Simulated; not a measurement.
# NaFeZr2F11, r2SCAN: a self-consistent calculation at fixed positions

Program: an electronic-structure code (development build), plane waves with its own PAW datasets. The cell is strained, with displaced atoms. It was generated, and needn't be a real material.

## Input

Lengths are in Å, energies in eV and positions fractional. Keys for the starting density, mixing and convergence are left out.

```yaml
crystal:
  lattice:
    - [4.73906, 3.481965, 0.064354]
    - [4.449762, -3.09247, -0.063943]
    - [3.472155, 0.014649, -7.4507]
  atoms:
    - { symbol: Na, position: [0.009406, 0.999113, 0.001609] }
    - { symbol: Fe, position: [0.995939, 0.016032, 0.494278] }
    - { symbol: Zr, position: [0.491815, 0.512024, 0.766709] }
    - { symbol: Zr, position: [0.495583, 0.509237, 0.236639] }
    - { symbol: F, position: [0.495576, 0.509155, 0.511115] }
    - { symbol: F, position: [0.328359, 0.669366, 0.007555] }
    - { symbol: F, position: [0.673973, 0.327517, 0.997227] }
    - { symbol: F, position: [0.255064, 0.265007, 0.342972] }
    - { symbol: F, position: [0.746805, 0.749326, 0.651533] }
    - { symbol: F, position: [0.241884, 0.284815, 0.884349] }
    - { symbol: F, position: [0.731374, 0.753775, 0.096952] }
    - { symbol: F, position: [0.220127, 0.802793, 0.697618] }
    - { symbol: F, position: [0.185169, 0.783822, 0.302847] }
    - { symbol: F, position: [0.778677, 0.207188, 0.303403] }
    - { symbol: F, position: [0.811026, 0.21703, 0.688377] }
kpoints:
  mp_grid: { grid: [4, 4, 3], shift: [0.5, 0.0, 0.5] }
magnetization:
  spin_polarized: false
scf:
  occupations: { method: fermi_dirac }
  lower_state_search: "off"
hamiltonian:
  pseudopotentials: { kind: paw }
  xc: r2scan
basis:
  ecutwfc: 500
```

## Result

- Free energy: -23290.5000 eV per cell, -1552.7000 eV per atom (its zero depends on the PAW datasets)
- Energy extrapolated to zero smearing: -23290.4997 eV per cell
- Valence electrons: 126
- k-points at the start of the run: 24
- Spin: not polarised

Electrons near each atom are the smooth valence density's integral over a sphere (radii in Å: Na 1.40, Fe 1.40, Zr 1.40, F 0.96). The spheres may overlap, only waves up to 11 Å⁻¹ are summed, and the values aren't ionic charges.

| Atom | Electrons |
|---|---|
| Na 1 | 8.48 |
| Fe 2 | 15.06 |
| Zr 3 | 10.24 |
| Zr 4 | 10.19 |
| F 5 | 6.77 |
| F 6 | 6.78 |
| F 7 | 6.76 |
| F 8 | 6.75 |
| F 9 | 6.74 |
| F 10 | 6.76 |
| F 11 | 6.74 |
| F 12 | 6.79 |
| F 13 | 6.76 |
| F 14 | 6.77 |
| F 15 | 6.74 |

Long-wave Fourier components of the smooth valence density, as its integral over the cell times exp(-iG·r), in electrons:

| h k l | d, Å | Re | Im |
|---|---|---|---|
| 0 0 1 | 7.447 | -3.90 | 0.07 |
| 1 0 0 | 5.396 | -1.93 | -0.86 |
| 1 0 1 | 4.987 | -11.8 | -1.06 |
| 0 1 0 | 4.924 | -3.70 | 0.14 |
| 0 1 1 | 4.764 | -12.1 | 0.72 |
| 1 1 1 | 4.532 | -5.77 | -0.04 |
| 1 1 0 | 4.151 | 53.9 | -1.06 |
| 1 0 -1 | 3.936 | -7.00 | -0.43 |
| 0 0 2 | 3.723 | 3.83 | -0.47 |
| 0 1 -1 | 3.663 | -6.54 | 2.74 |
| 1 1 2 | 3.642 | 2.49 | -2.00 |
| 1 0 2 | 3.489 | 37.3 | 4.68 |
| 0 1 2 | 3.473 | 38.4 | -1.14 |
| 1 -1 0 | 3.276 | 33.4 | 5.30 |

This state isn't known to be the ground state.
